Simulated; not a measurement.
# Yb4Pt8, PBE: a self-consistent calculation at fixed positions

Program: an electronic-structure code (development build), plane waves with its own PAW datasets. The cell is a crystal's, with a point defect. It was generated, and needn't be a real material.

## Input

Lengths are in Å, energies in eV and positions fractional. Keys for the starting density, mixing and convergence are left out.

```yaml
crystal:
  lattice:
    - [5.528033, -0.073737, -0.03982]
    - [-2.827875, 4.822667, -0.024394]
    - [-0.06504, -0.083558, 9.174273]
  atoms:
    - { symbol: Yb, position: [0.272983, 0.657944, 0.057126] }
    - { symbol: Pt, position: [0.621974, 0.258358, 0.521702] }
    - { symbol: Yb, position: [0.43454, 0.713643, 0.42613] }
    - { symbol: Yb, position: [0.668222, 0.352711, 0.965318] }
    - { symbol: Pt, position: [0.827381, 0.714307, 0.238428] }
    - { symbol: Pt, position: [0.121188, 0.856234, 0.689109] }
    - { symbol: Pt, position: [0.324887, 0.191159, 0.241959] }
    - { symbol: Pt, position: [0.116603, 0.310989, 0.755647] }
    - { symbol: Yb, position: [0.807959, 0.156548, 0.234573] }
    - { symbol: Pt, position: [0.684886, 0.843987, 0.759298] }
    - { symbol: Pt, position: [0.959913, 0.017108, 0.008697] }
    - { symbol: Pt, position: [0.021758, 0.022593, 0.479939] }
kpoints:
  mp_grid: { grid: [4, 4, 2], shift: [0.0, 0.5, 0.5] }
magnetization:
  spin_polarized: false
scf:
  occupations: { method: fermi_dirac }
  lower_state_search: "off"
hamiltonian:
  pseudopotentials: { kind: paw }
  xc: pbe
basis:
  ecutwfc: 420
```

## Result

- Free energy: -155367.2887 eV per cell, -12947.2741 eV per atom (its zero depends on the PAW datasets)
- Energy extrapolated to zero smearing: -155366.9649 eV per cell
- Valence electrons: 240
- k-points at the start of the run: 16
- Spin: not polarised

Electrons near each atom are the smooth valence density's integral over a sphere (radii in Å: Yb 1.40, Pt 1.40). The spheres may overlap, only waves up to 11 Å⁻¹ are summed, and the values aren't ionic charges.

| Atom | Electrons |
|---|---|
| Yb 1 | 22.09 |
| Pt 2 | 16.75 |
| Yb 3 | 22.14 |
| Yb 4 | 22.07 |
| Pt 5 | 17.23 |
| Pt 6 | 17.09 |
| Pt 7 | 17.12 |
| Pt 8 | 16.94 |
| Yb 9 | 22.65 |
| Pt 10 | 17.03 |
| Pt 11 | 17.19 |
| Pt 12 | 17.23 |

Long-wave Fourier components of the smooth valence density, as the integral over the cell of the density times exp(-iG·r), in electrons:

| h k l | d, Å | Re | Im |
|---|---|---|---|
| 0 0 1 | 9.172 | 5.99 | -20.9 |
| 1 -1 0 | 4.842 | 12.6 | 16.4 |
| 0 1 0 | 4.784 | 25.4 | -4.07 |
| 1 0 0 | 4.731 | 9.70 | 13.8 |
| 0 0 2 | 4.586 | -0.07 | -5.26 |
| 1 -1 -1 | 4.288 | -11.6 | -4.22 |
| 1 -1 1 | 4.276 | -5.41 | 3.29 |
| 0 1 -1 | 4.274 | -13.2 | -6.06 |
| 1 0 -1 | 4.242 | 2.58 | -2.91 |
| 0 1 1 | 4.210 | -23.5 | -9.33 |
| 1 0 1 | 4.168 | 18.9 | 17.1 |
| 0 1 -2 | 3.342 | -17.8 | 8.44 |
| 1 -1 -2 | 3.335 | -8.62 | -18.5 |
| 1 0 -2 | 3.329 | -9.07 | 11.2 |

This state isn't known to be the ground state.
